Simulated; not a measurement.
# Be2Rb4F8, BLYP: a self-consistent calculation at fixed positions

Program: an electronic-structure code (development build), plane waves with its own PAW datasets. The cell is a known structure type with other elements put in, at an estimated volume. It was generated, and needn't be a real material.

## Input

Lengths are in Å, energies in eV and positions fractional. Keys for the starting density, mixing and convergence are left out.

```yaml
crystal:
  lattice:
    - [0.0, 6.385064, 0.0]
    - [6.54589, -3.192532, 0.0]
    - [3.465018, 0.0, -7.219115]
  atoms:
    - { symbol: Be, position: [0.174, 0.348, 0.773] }
    - { symbol: Be, position: [0.826, 0.652, 0.227] }
    - { symbol: Rb, position: [0.515, 0.03, 0.763] }
    - { symbol: Rb, position: [0.485, 0.97, 0.237] }
    - { symbol: F, position: [0.336, 0.672, 0.623] }
    - { symbol: F, position: [0.664, 0.328, 0.377] }
    - { symbol: F, position: [0.084, 0.168, 0.649] }
    - { symbol: F, position: [0.916, 0.832, 0.351] }
    - { symbol: Rb, position: [0.848, 0.696, 0.731] }
    - { symbol: Rb, position: [0.152, 0.304, 0.269] }
    - { symbol: F, position: [0.38, 0.282, 0.926] }
    - { symbol: F, position: [0.098, 0.718, 0.074] }
    - { symbol: F, position: [0.62, 0.718, 0.074] }
    - { symbol: F, position: [0.902, 0.282, 0.926] }
kpoints:
  mp_grid: { grid: [3, 3, 3], shift: [0.0, 0.5, 0.0] }
magnetization:
  spin_polarized: false
scf:
  occupations: { method: fermi_dirac, width: 0.0605 }
  lower_state_search: "off"
hamiltonian:
  pseudopotentials: { kind: paw }
  xc: blyp
basis:
  ecutwfc: 420
```

## Result

- Free energy: -19808.8088 eV per cell, -1414.9149 eV per atom (its zero depends on the PAW datasets)
- Energy extrapolated to zero smearing: -19808.8088 eV per cell
- Valence electrons: 96
- k-points at the start of the run: 10
- Spin: not polarised

Electrons near each atom are the smooth valence density's integral over a sphere (radii in Å: Be 1.31, Rb 1.40, F 0.96). The spheres may overlap, only waves up to 11 Å⁻¹ are summed, and the values aren't ionic charges.

| Atom | Electrons |
|---|---|
| Be 1 | 1.83 |
| Be 2 | 1.83 |
| Rb 3 | 7.44 |
| Rb 4 | 7.44 |
| F 5 | 6.65 |
| F 6 | 6.65 |
| F 7 | 6.67 |
| F 8 | 6.67 |
| Rb 9 | 7.44 |
| Rb 10 | 7.44 |
| F 11 | 6.66 |
| F 12 | 6.66 |
| F 13 | 6.66 |
| F 14 | 6.66 |

Long-wave Fourier components of the smooth valence density, as its integral over the cell times exp(-iG·r), in electrons:

| h k l | d, Å | Re | Im |
|---|---|---|---|
| 0 0 1 | 7.219 | 6.54 | 0.00 |
| 0 1 1 | 6.021 | 1.61 | 0.00 |
| 0 1 0 | 5.901 | 2.67 | 0.00 |
| 1 0 0 | 5.616 | 1.13 | 0.00 |
| 1 -1 0 | 5.616 | 1.13 | 0.00 |
| 1 0 1 | 4.955 | 1.20 | 0.00 |
| 1 -1 -1 | 4.955 | 1.20 | 0.00 |
| 1 0 -1 | 4.047 | -6.58 | 0.00 |
| 1 -1 1 | 4.047 | -6.58 | 0.00 |
| 0 1 2 | 3.927 | 12.0 | 0.00 |
| 0 1 -1 | 3.829 | -7.43 | 0.00 |
| 0 0 2 | 3.610 | -9.91 | 0.00 |
| 1 1 1 | 3.584 | -4.89 | 0.00 |
| 1 -2 -1 | 3.584 | -4.89 | 0.00 |

This state isn't known to be the ground state.
